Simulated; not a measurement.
# Si2OK2Pb2, PBE: a self-consistent calculation at fixed positions

Program: an electronic-structure code (development build), plane waves with its own PAW datasets. The cell is disordered. It was generated, and needn't be a real material.

## Input

Lengths are in Å, energies in eV and positions fractional. Keys for the starting density, mixing and convergence are left out.

```yaml
crystal:
  lattice:
    - [6.740619, -0.202829, 0.83762]
    - [0.819788, 5.268857, 0.231016]
    - [-1.182538, -0.755499, 6.442509]
  atoms:
    - { symbol: Si, position: [0.278435, 0.841206, 0.821635] }
    - { symbol: Si, position: [0.708842, 0.019779, 0.40404] }
    - { symbol: O, position: [0.45187, 0.864352, 0.157378] }
    - { symbol: K, position: [0.557658, 0.307983, 0.943829] }
    - { symbol: K, position: [0.069167, 0.329065, 0.257511] }
    - { symbol: Pb, position: [0.863512, 0.735864, 0.766093] }
    - { symbol: Pb, position: [0.510938, 0.569155, 0.463657] }
kpoints:
  mp_grid: { grid: [3, 4, 3], shift: [0.0, 0.5, 0.5] }
magnetization:
  spin_polarized: false
scf:
  occupations: { method: fermi_dirac }
  lower_state_search: "off"
hamiltonian:
  pseudopotentials: { kind: paw }
  xc: pbe
basis:
  ecutwfc: 420
```

## Result

- Free energy: -28723.6159 eV per cell, -4103.3737 eV per atom (its zero depends on the PAW datasets)
- Energy extrapolated to zero smearing: -28723.5428 eV per cell
- Valence electrons: 60
- k-points at the start of the run: 18
- Spin: not polarised

Electrons near each atom are the smooth valence density's integral over a sphere (radii in Å: Si 1.40, O 0.95, K 1.40, Pb 1.40). The spheres may overlap, only waves up to 11 Å⁻¹ are summed, and the values aren't ionic charges.

| Atom | Electrons |
|---|---|
| Si 1 | 2.75 |
| Si 2 | 2.79 |
| O 3 | 5.36 |
| K 4 | 7.85 |
| K 5 | 7.80 |
| Pb 6 | 11.96 |
| Pb 7 | 11.96 |

Long-wave Fourier components of the smooth valence density, as its integral over the cell times exp(-iG·r), in electrons:

| h k l | d, Å | Re | Im |
|---|---|---|---|
| 1 0 0 | 6.734 | -11.3 | 7.71 |
| 0 0 1 | 6.556 | -1.72 | 0.54 |
| 0 1 0 | 5.271 | -9.12 | 8.98 |
| 1 0 -1 | 4.799 | 11.6 | -6.62 |
| 1 0 1 | 4.602 | -7.28 | 3.96 |
| 1 1 0 | 4.424 | -1.06 | -2.17 |
| 0 1 -1 | 4.306 | 18.4 | -5.56 |
| 0 1 1 | 3.934 | -2.96 | -4.79 |
| 1 -1 0 | 3.922 | 8.27 | 0.21 |
| 1 1 -1 | 3.860 | 8.28 | 4.90 |
| 1 1 1 | 3.501 | -17.6 | 4.44 |
| 1 -1 1 | 3.433 | 8.10 | -2.00 |
| 2 0 0 | 3.367 | 16.2 | 1.74 |
| 1 -1 -1 | 3.302 | -26.0 | -15.5 |

This state isn't known to be the ground state.
